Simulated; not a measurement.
# FeF6Rb2Na, PBE: a self-consistent calculation at fixed positions

Program: an electronic-structure code (development build), plane waves with its own PAW datasets. The cell is strained, with displaced atoms. It was generated, and needn't be a real material.

## Input

Lengths are in Å, energies in eV and positions fractional. Keys for the starting density, mixing and convergence are left out.

```yaml
crystal:
  lattice:
    - [0.04607, 4.330559, 4.359673]
    - [4.197213, 0.06138, 4.344363]
    - [4.194071, 4.312107, 0.064521]
  atoms:
    - { symbol: Fe, position: [0.982729, 0.993207, 0.967898] }
    - { symbol: F, position: [0.751067, 0.236683, 0.250529] }
    - { symbol: F, position: [0.228973, 0.760647, 0.208802] }
    - { symbol: F, position: [0.202425, 0.797079, 0.766012] }
    - { symbol: F, position: [0.807498, 0.205217, 0.785317] }
    - { symbol: F, position: [0.225528, 0.203253, 0.807535] }
    - { symbol: F, position: [0.702719, 0.784611, 0.25841] }
    - { symbol: Rb, position: [0.237263, 0.253719, 0.267915] }
    - { symbol: Rb, position: [0.731537, 0.794952, 0.74231] }
    - { symbol: Na, position: [0.523907, 0.494299, 0.470613] }
kpoints:
  mp_grid: { grid: [4, 4, 4], shift: [0.0, 0.0, 0.5] }
magnetization:
  spin_polarized: false
scf:
  occupations: { method: fermi_dirac }
  lower_state_search: "off"
hamiltonian:
  pseudopotentials: { kind: paw }
  xc: pbe
basis:
  ecutwfc: 420
```

## Result

- Free energy: -17357.2192 eV per cell, -1735.7219 eV per atom (its zero depends on the PAW datasets)
- Energy extrapolated to zero smearing: -17357.0946 eV per cell
- Valence electrons: 85
- k-points at the start of the run: 32
- Spin: not polarised

Electrons near each atom are the smooth valence density's integral over a sphere (radii in Å: Fe 1.40, F 0.96, Rb 1.40, Na 1.40). The spheres may overlap, only waves up to 11 Å⁻¹ are summed, and the values aren't ionic charges.

| Atom | Electrons |
|---|---|
| Fe 1 | 17.87 |
| F 2 | 6.69 |
| F 3 | 6.68 |
| F 4 | 6.80 |
| F 5 | 6.94 |
| F 6 | 6.67 |
| F 7 | 6.68 |
| Rb 8 | 7.47 |
| Rb 9 | 7.47 |
| Na 10 | 8.59 |

Long-wave Fourier components of the smooth valence density, as its integral over the cell times exp(-iG·r), in electrons:

| h k l | d, Å | Re | Im |
|---|---|---|---|
| 1 1 1 | 4.984 | 10.2 | 3.99 |
| 1 0 0 | 4.912 | 9.83 | 2.29 |
| 0 1 0 | 4.891 | 15.5 | 0.21 |
| 0 0 1 | 4.886 | 10.3 | 0.65 |
| 1 1 0 | 4.319 | 21.7 | -1.08 |
| 1 0 1 | 4.290 | 22.0 | 5.93 |
| 0 1 1 | 4.172 | 21.1 | 8.30 |
| 2 1 1 | 3.072 | 16.4 | 3.96 |
| 1 2 1 | 3.018 | 14.8 | 4.65 |
| 0 1 -1 | 3.016 | 16.9 | -7.73 |
| 1 1 2 | 3.006 | 14.8 | 5.40 |
| 1 0 -1 | 2.984 | 16.0 | -10.4 |
| 1 -1 0 | 2.976 | 16.1 | 3.10 |
| 2 2 1 | 2.619 | 6.79 | 4.50 |

This state isn't known to be the ground state.
